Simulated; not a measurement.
# Rb2InNaF6, BLYP: a self-consistent calculation at fixed positions

Program: an electronic-structure code (development build), plane waves with its own PAW datasets. The cell is a known structure type with other elements put in, at an estimated volume. It was generated, and needn't be a real material.

## Input

Lengths are in Å, energies in eV and positions fractional. Keys for the starting density, mixing and convergence are left out.

```yaml
crystal:
  lattice:
    - [0.0, 4.388247, 4.388247]
    - [4.388247, 0.0, 4.388247]
    - [4.388247, 4.388247, 0.0]
  atoms:
    - { symbol: Rb, position: [0.25, 0.25, 0.25] }
    - { symbol: Rb, position: [0.75, 0.75, 0.75] }
    - { symbol: In, position: [0.0, 0.0, 0.0] }
    - { symbol: Na, position: [0.5, 0.5, 0.5] }
    - { symbol: F, position: [0.771, 0.229, 0.229] }
    - { symbol: F, position: [0.229, 0.771, 0.229] }
    - { symbol: F, position: [0.229, 0.771, 0.771] }
    - { symbol: F, position: [0.771, 0.229, 0.771] }
    - { symbol: F, position: [0.229, 0.229, 0.771] }
    - { symbol: F, position: [0.771, 0.771, 0.229] }
kpoints:
  mp_grid: { grid: [4, 4, 4], shift: [0.0, 0.0, 0.0] }
magnetization:
  spin_polarized: false
scf:
  occupations: { method: cold, width: 0.1145 }
  lower_state_search: "off"
hamiltonian:
  pseudopotentials: { kind: paw }
  xc: blyp
basis:
  ecutwfc: 420
```

## Result

- Free energy: -18538.0908 eV per cell, -1853.8091 eV per atom (its zero depends on the PAW datasets)
- Energy extrapolated to zero smearing: -18538.0908 eV per cell
- Valence electrons: 82
- k-points at the start of the run: 8
- Spin: not polarised

Electrons near each atom are the smooth valence density's integral over a sphere (radii in Å: Rb 1.40, In 1.40, Na 1.40, F 0.96). The spheres may overlap, only waves up to 11 Å⁻¹ are summed, and the values aren't ionic charges.

| Atom | Electrons |
|---|---|
| Rb 1 | 7.45 |
| Rb 2 | 7.45 |
| In 3 | 12.11 |
| Na 4 | 8.30 |
| F 5 | 6.73 |
| F 6 | 6.73 |
| F 7 | 6.73 |
| F 8 | 6.73 |
| F 9 | 6.73 |
| F 10 | 6.73 |

Long-wave Fourier components of the smooth valence density, as its integral over the cell times exp(-iG·r), in electrons:

| h k l | d, Å | Re | Im |
|---|---|---|---|
| 0 0 1 | 5.067 | 7.55 | 0.00 |
| 0 1 0 | 5.067 | 7.55 | 0.00 |
| 1 0 0 | 5.067 | 7.55 | 0.00 |
| 1 1 1 | 5.067 | 7.55 | 0.00 |
| 0 1 1 | 4.388 | 18.3 | 0.00 |
| 1 0 1 | 4.388 | 18.3 | 0.00 |
| 1 1 0 | 4.388 | 18.3 | 0.00 |
| 0 1 -1 | 3.103 | 12.6 | 0.00 |
| 1 0 -1 | 3.103 | 12.6 | 0.00 |
| 1 1 2 | 3.103 | 12.6 | 0.00 |
| 1 2 1 | 3.103 | 12.6 | 0.00 |
| 1 -1 0 | 3.103 | 12.6 | 0.00 |
| 2 1 1 | 3.103 | 12.6 | 0.00 |
| 0 1 2 | 2.646 | -0.83 | 0.00 |

This state isn't known to be the ground state.
